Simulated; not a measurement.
# Ba2O6Mn2, r2SCAN: a self-consistent calculation at fixed positions

Program: an electronic-structure code (development build), plane waves with its own PAW datasets. The cell matches entry 1524992 of the Crystallography Open Database, at 0.974 times its volume per atom.

## Input

Lengths are in Å, energies in eV and positions fractional. Keys for the starting density, mixing and convergence are left out.

```yaml
crystal:
  lattice:
    - [5.64420858, 0.0, 0.0]
    - [-2.82210429, 4.88802935, 0.0]
    - [0.0, 0.0, 4.76397373]
  atoms:
    - { symbol: Ba, position: [0.3333, 0.6667, 0.75] }
    - { symbol: Ba, position: [0.6666, 0.3333, 0.25] }
    - { symbol: O, position: [0.158, 0.316, 0.25] }
    - { symbol: O, position: [0.842, 0.158, 0.75] }
    - { symbol: O, position: [0.684, 0.842, 0.25] }
    - { symbol: O, position: [0.842, 0.684, 0.75] }
    - { symbol: O, position: [0.158, 0.842, 0.25] }
    - { symbol: O, position: [0.316, 0.158, 0.75] }
    - { symbol: Mn, position: [0.0, 0.0, 0.0] }
    - { symbol: Mn, position: [0.0, 0.0, 0.5] }
kpoints:
  mp_grid: { grid: [4, 4, 4], shift: [0.0, 0.0, 0.5] }
magnetization:
  spin_polarized: false
scf:
  occupations: { method: fermi_dirac }
  lower_state_search: "off"
hamiltonian:
  pseudopotentials: { kind: paw }
  xc: r2scan
basis:
  ecutwfc: 500
```

## Result

- Free energy: -23155.0957 eV per cell, -2315.5096 eV per atom (its zero depends on the PAW datasets)
- Energy extrapolated to zero smearing: -23154.9662 eV per cell
- Valence electrons: 86
- k-points at the start of the run: 14
- Spin: not polarised

Electrons near each atom are the smooth valence density's integral over a sphere (radii in Å: Ba 1.40, O 0.95, Mn 1.40). The spheres may overlap, only waves up to 11 Å⁻¹ are summed, and the values aren't ionic charges.

| Atom | Electrons |
|---|---|
| Ba 1 | 7.36 |
| Ba 2 | 7.36 |
| O 3 | 5.66 |
| O 4 | 5.67 |
| O 5 | 5.67 |
| O 6 | 5.66 |
| O 7 | 5.67 |
| O 8 | 5.67 |
| Mn 9 | 15.76 |
| Mn 10 | 15.76 |

Long-wave Fourier components of the smooth valence density, as its integral over the cell times exp(-iG·r), in electrons:

| h k l | d, Å | Re | Im |
|---|---|---|---|
| 0 1 0 | 4.888 | 26.5 | 0.00 |
| 1 0 0 | 4.888 | 26.5 | 0.00 |
| 1 -1 0 | 4.888 | 26.5 | 0.00 |
| 0 1 1 | 3.412 | 0.03 | 0.00 |
| 0 1 -1 | 3.412 | -0.03 | 0.00 |
| 1 0 1 | 3.412 | -0.03 | 0.00 |
| 1 0 -1 | 3.412 | 0.03 | 0.00 |
| 1 -1 1 | 3.412 | 0.03 | 0.00 |
| 1 -1 -1 | 3.412 | -0.03 | 0.00 |
| 1 1 0 | 2.822 | 17.4 | 0.00 |
| 1 -2 0 | 2.822 | 17.4 | 0.00 |
| 2 -1 0 | 2.822 | 17.4 | 0.00 |
| 0 2 0 | 2.444 | 4.35 | 0.00 |
| 2 0 0 | 2.444 | 4.35 | 0.00 |

This state isn't known to be the ground state.
